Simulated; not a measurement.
# In2Si2O7, a composed functional: a self-consistent calculation at fixed positions

Program: an electronic-structure code (development build), plane waves with its own PAW datasets. The cell matches entry 8101227 of the Crystallography Open Database, at 1.018 times its volume per atom.

## Input

Lengths are in Å, energies in eV and positions fractional. Keys for the starting density, mixing and convergence are left out.

```yaml
crystal:
  lattice:
    - [3.333313, 4.328377, 0.0]
    - [3.333313, -4.328377, 0.0]
    - [1.060503, 0.0, -4.615598]
  atoms:
    - { symbol: In, position: [0.30771, 0.69229, 0.0] }
    - { symbol: In, position: [0.69229, 0.30771, 0.0] }
    - { symbol: Si, position: [0.2203, 0.2203, 0.5899] }
    - { symbol: Si, position: [0.7797, 0.7797, 0.4101] }
    - { symbol: O, position: [0.0, 0.0, 0.5] }
    - { symbol: O, position: [0.3902, 0.3902, 0.2823] }
    - { symbol: O, position: [0.6098, 0.6098, 0.7177] }
    - { symbol: O, position: [0.3912, 0.0784, 0.7817] }
    - { symbol: O, position: [0.9216, 0.6088, 0.2183] }
    - { symbol: O, position: [0.6088, 0.9216, 0.2183] }
    - { symbol: O, position: [0.0784, 0.3912, 0.7817] }
kpoints:
  mp_grid: { grid: [4, 4, 4], shift: [0.0, 0.0, 0.0] }
magnetization:
  spin_polarized: false
scf:
  occupations: { method: gaussian, width: 0.0106 }
  lower_state_search: "off"
hamiltonian:
  pseudopotentials: { kind: paw }
  xc: { exchange: r2scan, correlation: pbe }
basis:
  ecutwfc: 500
```

## Result

- Free energy: -16491.5775 eV per cell, -1499.2343 eV per atom (its zero depends on the PAW datasets)
- Energy extrapolated to zero smearing: -16491.5775 eV per cell
- Valence electrons: 76
- k-points at the start of the run: 24
- Spin: not polarised

Electrons near each atom are the smooth valence density's integral over a sphere (radii in Å: In 1.40, Si 1.40, O 0.95). The spheres may overlap, only waves up to 11 Å⁻¹ are summed, and the values aren't ionic charges.

| Atom | Electrons |
|---|---|
| In 1 | 11.48 |
| In 2 | 11.48 |
| Si 3 | 7.07 |
| Si 4 | 7.07 |
| O 5 | 6.04 |
| O 6 | 5.92 |
| O 7 | 5.92 |
| O 8 | 5.88 |
| O 9 | 5.88 |
| O 10 | 5.88 |
| O 11 | 5.88 |

Long-wave Fourier components of the smooth valence density, as its integral over the cell times exp(-iG·r), in electrons:

| h k l | d, Å | Re | Im |
|---|---|---|---|
| 0 1 0 | 5.197 | -8.30 | 0.00 |
| 1 0 0 | 5.197 | -8.30 | 0.00 |
| 0 0 1 | 4.616 | 12.8 | 0.00 |
| 1 -1 0 | 4.328 | -2.60 | 0.00 |
| 0 1 1 | 3.806 | -3.78 | 0.00 |
| 1 0 1 | 3.806 | -3.78 | 0.00 |
| 1 1 0 | 3.249 | 1.59 | 0.00 |
| 0 1 -1 | 3.180 | -14.3 | 0.00 |
| 1 0 -1 | 3.180 | -14.3 | 0.00 |
| 1 -1 1 | 3.157 | -21.4 | 0.00 |
| 1 -1 -1 | 3.157 | -21.4 | 0.00 |
| 1 1 1 | 2.990 | 20.3 | 0.00 |
| 1 -2 0 | 2.637 | 8.31 | 0.00 |
| 2 -1 0 | 2.637 | 8.31 | 0.00 |

This state isn't known to be the ground state.
